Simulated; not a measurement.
# Li2Ga4Pd2, PBE: a self-consistent calculation at fixed positions

Program: an electronic-structure code (development build), plane waves with its own PAW datasets. The cell is strained, with displaced atoms. It was generated, and needn't be a real material.

## Input

Lengths are in Å, energies in eV and positions fractional. Keys for the starting density, mixing and convergence are left out.

```yaml
crystal:
  lattice:
    - [-3.119418, -0.026783, 3.126136]
    - [3.047412, 0.028044, 3.05413]
    - [0.054827, 6.212823, 0.001262]
  atoms:
    - { symbol: Li, position: [0.005151, 0.953881, 0.964521] }
    - { symbol: Li, position: [0.497031, 0.52537, 0.511313] }
    - { symbol: Ga, position: [0.977906, 0.557777, 0.273522] }
    - { symbol: Ga, position: [0.476904, 0.051244, 0.76145] }
    - { symbol: Ga, position: [0.059044, 0.470966, 0.758906] }
    - { symbol: Ga, position: [0.472436, 0.967978, 0.274413] }
    - { symbol: Pd, position: [0.050672, 0.044642, 0.512754] }
    - { symbol: Pd, position: [0.473603, 0.508314, 0.010112] }
kpoints:
  mp_grid: { grid: [4, 4, 3], shift: [0.0, 0.5, 0.5] }
magnetization:
  spin_polarized: false
scf:
  occupations: { method: fermi_dirac }
  lower_state_search: "off"
hamiltonian:
  pseudopotentials: { kind: paw }
  xc: pbe
basis:
  ecutwfc: 420
```

## Result

- Free energy: -29490.0386 eV per cell, -3686.2548 eV per atom (its zero depends on the PAW datasets)
- Energy extrapolated to zero smearing: -29490.0030 eV per cell
- Valence electrons: 94
- k-points at the start of the run: 24
- Spin: not polarised

Electrons near each atom are the smooth valence density's integral over a sphere (radii in Å: Li 1.40, Ga 1.40, Pd 1.40). The spheres may overlap, only waves up to 11 Å⁻¹ are summed, and the values aren't ionic charges.

| Atom | Electrons |
|---|---|
| Li 1 | 3.08 |
| Li 2 | 3.01 |
| Ga 3 | 12.03 |
| Ga 4 | 12.26 |
| Ga 5 | 12.29 |
| Ga 6 | 12.12 |
| Pd 7 | 17.56 |
| Pd 8 | 17.41 |

Long-wave Fourier components of the smooth valence density, as its integral over the cell times exp(-iG·r), in electrons:

| h k l | d, Å | Re | Im |
|---|---|---|---|
| 0 0 1 | 6.212 | -2.05 | 1.25 |
| 1 0 0 | 4.416 | -1.10 | -12.9 |
| 0 1 0 | 4.314 | -0.52 | -1.63 |
| 1 0 -1 | 3.620 | -26.6 | 0.15 |
| 1 0 1 | 3.579 | -16.6 | 3.21 |
| 0 1 1 | 3.565 | -11.2 | 4.80 |
| 0 1 -1 | 3.522 | -32.0 | 2.06 |
| 0 0 2 | 3.106 | -8.71 | 5.02 |
| 1 1 0 | 3.090 | -10.3 | -3.12 |
| 1 -1 0 | 3.082 | -6.15 | -1.63 |
| 1 -1 -1 | 2.781 | 5.38 | 0.76 |
| 1 1 1 | 2.767 | -0.74 | 8.36 |
| 1 1 -1 | 2.765 | 7.05 | 8.63 |
| 1 -1 1 | 2.742 | -3.10 | 4.14 |

This state isn't known to be the ground state.
